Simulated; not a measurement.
# Bi4O4I4Cl, PBEsol: a self-consistent calculation at fixed positions

Program: an electronic-structure code (development build), plane waves with its own PAW datasets. The cell is a crystal's, with a point defect. It was generated, and needn't be a real material.

## Input

Lengths are in Å, energies in eV and positions fractional. Keys for the starting density, mixing and convergence are left out.

```yaml
crystal:
  lattice:
    - [8.223081, -0.186876, 0.047475]
    - [-0.093438, 4.231193, 0.046128]
    - [4.165951, 0.012296, 9.826352]
  atoms:
    - { symbol: Bi, position: [0.0522, 0.186749, 0.140218] }
    - { symbol: Bi, position: [0.589737, 0.210979, 0.114106] }
    - { symbol: Bi, position: [0.434892, 0.739267, 0.902395] }
    - { symbol: Bi, position: [0.923783, 0.801766, 0.892815] }
    - { symbol: O, position: [0.13305, 0.765623, 0.97982] }
    - { symbol: O, position: [0.586566, 0.723988, 0.035962] }
    - { symbol: O, position: [0.361506, 0.197132, 0.020332] }
    - { symbol: O, position: [0.885229, 0.178033, 0.004238] }
    - { symbol: I, position: [0.318815, 0.189219, 0.667413] }
    - { symbol: I, position: [0.822757, 0.267399, 0.642964] }
    - { symbol: I, position: [0.19394, 0.739069, 0.36434] }
    - { symbol: I, position: [0.735551, 0.737543, 0.36757] }
    - { symbol: Cl, position: [0.355867, 0.125823, 0.408326] }
kpoints:
  mp_grid: { grid: [3, 4, 2], shift: [0.5, 0.5, 0.0] }
magnetization:
  spin_polarized: false
scf:
  occupations: { method: fermi_dirac }
  lower_state_search: "off"
hamiltonian:
  pseudopotentials: { kind: paw }
  xc: pbesol
basis:
  ecutwfc: 420
```

## Result

- Free energy: -81997.6728 eV per cell, -6307.5133 eV per atom (its zero depends on the PAW datasets)
- Energy extrapolated to zero smearing: -81997.5880 eV per cell
- Valence electrons: 159
- k-points at the start of the run: 12
- Spin: not polarised

Electrons near each atom are the smooth valence density's integral over a sphere (radii in Å: Bi 1.40, O 0.95, I 1.40, Cl 1.28). The spheres may overlap, only waves up to 11 Å⁻¹ are summed, and the values aren't ionic charges.

| Atom | Electrons |
|---|---|
| Bi 1 | 12.55 |
| Bi 2 | 12.68 |
| Bi 3 | 12.61 |
| Bi 4 | 12.82 |
| O 5 | 5.56 |
| O 6 | 5.63 |
| O 7 | 5.56 |
| O 8 | 5.72 |
| I 9 | 15.05 |
| I 10 | 15.01 |
| I 11 | 15.15 |
| I 12 | 15.01 |
| Cl 13 | 6.35 |

Long-wave Fourier components of the smooth valence density, as its integral over the cell times exp(-iG·r), in electrons:

| h k l | d, Å | Re | Im |
|---|---|---|---|
| 0 0 1 | 9.800 | 19.6 | -5.54 |
| 1 0 1 | 7.610 | -1.40 | 1.48 |
| 1 0 0 | 7.545 | 0.92 | -2.38 |
| 1 0 2 | 5.144 | 2.32 | 3.67 |
| 1 0 -1 | 5.084 | -2.37 | 2.93 |
| 0 0 2 | 4.900 | 15.2 | 3.47 |
| 0 1 0 | 4.227 | 17.6 | -1.36 |
| 2 0 1 | 4.108 | 3.41 | -3.84 |
| 0 1 1 | 3.913 | 17.6 | 2.15 |
| 0 1 -1 | 3.851 | -4.28 | 3.07 |
| 2 0 2 | 3.805 | 6.81 | -7.80 |
| 2 0 0 | 3.773 | -11.7 | 13.9 |
| 1 -1 0 | 3.769 | 2.29 | -8.68 |
| 1 -1 1 | 3.748 | 5.16 | 8.18 |

This state isn't known to be the ground state.
